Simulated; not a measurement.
# Sn12O24, r2SCAN: a self-consistent calculation at fixed positions

Program: an electronic-structure code (development build), plane waves with its own PAW datasets. The cell is a crystal's, with a point defect. It was generated, and needn't be a real material.

## Input

Lengths are in Å, energies in eV and positions fractional. Keys for the starting density, mixing and convergence are left out.

```yaml
crystal:
  lattice:
    - [4.75302581, 4.75302581, 0.0]
    - [-4.75302581, 4.75302581, 0.0]
    - [0.0, 0.0, 9.41099111]
  atoms:
    - { symbol: Sn, position: [0.0, 0.007738867, 0.006580669] }
    - { symbol: Sn, position: [0.0, 0.0, 0.333333333] }
    - { symbol: Sn, position: [0.0, 0.007738867, 0.660085997] }
    - { symbol: Sn, position: [0.5, 0.5, 0.0] }
    - { symbol: Sn, position: [0.5, 0.5, 0.333333333] }
    - { symbol: Sn, position: [0.5, 0.5, 0.666666667] }
    - { symbol: Sn, position: [0.5, 0.0, 0.166666667] }
    - { symbol: Sn, position: [0.5, 0.0, 0.5] }
    - { symbol: Sn, position: [0.5, 0.0, 0.833333333] }
    - { symbol: Sn, position: [0.0, 0.5, 0.166666667] }
    - { symbol: Sn, position: [0.0, 0.5, 0.5] }
    - { symbol: Sn, position: [0.0, 0.487967671, 0.833333333] }
    - { symbol: O, position: [0.304, 0.0, 0.0] }
    - { symbol: O, position: [0.304, 0.0, 0.333333333] }
    - { symbol: O, position: [0.304, 0.0, 0.666666667] }
    - { symbol: O, position: [0.804, 0.5, 0.0] }
    - { symbol: O, position: [0.804, 0.5, 0.333333333] }
    - { symbol: O, position: [0.804, 0.5, 0.666666667] }
    - { symbol: O, position: [0.696, 0.0, 0.0] }
    - { symbol: O, position: [0.696, 0.0, 0.333333333] }
    - { symbol: O, position: [0.696, 0.0, 0.666666667] }
    - { symbol: O, position: [0.196, 0.5, 0.0] }
    - { symbol: O, position: [0.196, 0.5, 0.333333333] }
    - { symbol: O, position: [0.196, 0.5, 0.666666667] }
    - { symbol: O, position: [0.5, 0.696, 0.166666667] }
    - { symbol: O, position: [0.5, 0.696, 0.5] }
    - { symbol: O, position: [0.5, 0.696, 0.833333333] }
    - { symbol: O, position: [0.0, 0.196, 0.166666667] }
    - { symbol: O, position: [0.0, 0.196, 0.5] }
    - { symbol: O, position: [0.0, 0.196, 0.833333333] }
    - { symbol: O, position: [0.5, 0.304, 0.166666667] }
    - { symbol: O, position: [0.5, 0.304, 0.5] }
    - { symbol: O, position: [0.5, 0.304, 0.833333333] }
    - { symbol: O, position: [0.0, 0.804, 0.166666667] }
    - { symbol: O, position: [0.0, 0.804, 0.5] }
    - { symbol: O, position: [0.0, 0.804, 0.833333333], spin: 1.0 }
kpoints:
  mp_grid: { grid: [3, 3, 2], shift: [0.0, 0.0, 0.5] }
magnetization:
  spin_polarized: true
scf:
  occupations: { method: fermi_dirac }
hamiltonian:
  pseudopotentials: { kind: paw }
  xc: r2scan
basis:
  ecutwfc: 500
total_charge: 1
```

## Result

- Free energy: -86123.0680 eV per cell, -2392.3074 eV per atom (its zero depends on the PAW datasets)
- Energy extrapolated to zero smearing: -86122.9665 eV per cell
- Valence electrons: 311
- k-points at the start of the run: 4
- Spin: collinear

Electrons near each atom are the smooth valence density's integral over a sphere (radii in Å: Sn 1.40, O 0.95). The spheres may overlap, only waves up to 11 Å⁻¹ are summed, and the values aren't ionic charges. The spin moments are the program's own, from other spheres that don't overlap.

| Atom | Electrons | Spin moment, μB |
|---|---|---|
| Sn 1 | 12.74 | 0.00 |
| Sn 2 | 12.73 | 0.00 |
| Sn 3 | 12.74 | 0.00 |
| Sn 4 | 12.72 | 0.00 |
| Sn 5 | 12.72 | 0.00 |
| Sn 6 | 12.72 | 0.00 |
| Sn 7 | 12.73 | 0.00 |
| Sn 8 | 12.73 | 0.00 |
| Sn 9 | 12.72 | 0.00 |
| Sn 10 | 12.72 | 0.00 |
| Sn 11 | 12.72 | 0.00 |
| Sn 12 | 12.75 | 0.00 |
| O 13 | 5.81 | 0.01 |
| O 14 | 5.81 | 0.00 |
| O 15 | 5.81 | 0.01 |
| O 16 | 5.81 | 0.01 |
| O 17 | 5.81 | 0.00 |
| O 18 | 5.81 | 0.01 |
| O 19 | 5.81 | 0.01 |
| O 20 | 5.81 | 0.00 |
| O 21 | 5.81 | 0.01 |
| O 22 | 5.81 | 0.01 |
| O 23 | 5.81 | 0.00 |
| O 24 | 5.81 | 0.01 |
| O 25 | 5.81 | 0.00 |
| O 26 | 5.81 | 0.00 |
| O 27 | 5.81 | 0.00 |
| O 28 | 5.85 | 0.00 |
| O 29 | 5.85 | 0.00 |
| O 30 | 5.84 | 0.01 |
| O 31 | 5.81 | 0.01 |
| O 32 | 5.81 | 0.01 |
| O 33 | 5.81 | 0.00 |
| O 34 | 5.82 | 0.00 |
| O 35 | 5.82 | 0.00 |
| O 36 | 5.69 | 0.18 |

Long-wave Fourier components of the smooth valence density, as its integral over the cell times exp(-iG·r), in electrons:

| h k l | d, Å | Re | Im |
|---|---|---|---|
| 0 0 1 | 9.411 | -0.47 | -0.81 |
| 0 1 0 | 6.722 | -0.01 | -2.04 |
| 1 0 0 | 6.722 | -0.03 | 0.00 |
| 0 1 1 | 5.470 | 0.78 | -1.38 |
| 0 1 -1 | 5.470 | -1.59 | 0.01 |
| 1 0 1 | 5.470 | -0.41 | -0.71 |
| 1 0 -1 | 5.470 | -0.41 | 0.71 |
| 1 1 0 | 4.753 | 0.00 | -1.82 |
| 1 -1 0 | 4.753 | 0.00 | 1.82 |
| 0 0 2 | 4.705 | 0.74 | -1.29 |
| 1 1 1 | 4.243 | 0.71 | -1.24 |
| 1 1 -1 | 4.243 | -1.43 | 0.01 |
| 1 -1 1 | 4.243 | -1.43 | -0.01 |
| 1 -1 -1 | 4.243 | 0.71 | 1.24 |

This state isn't known to be the ground state.
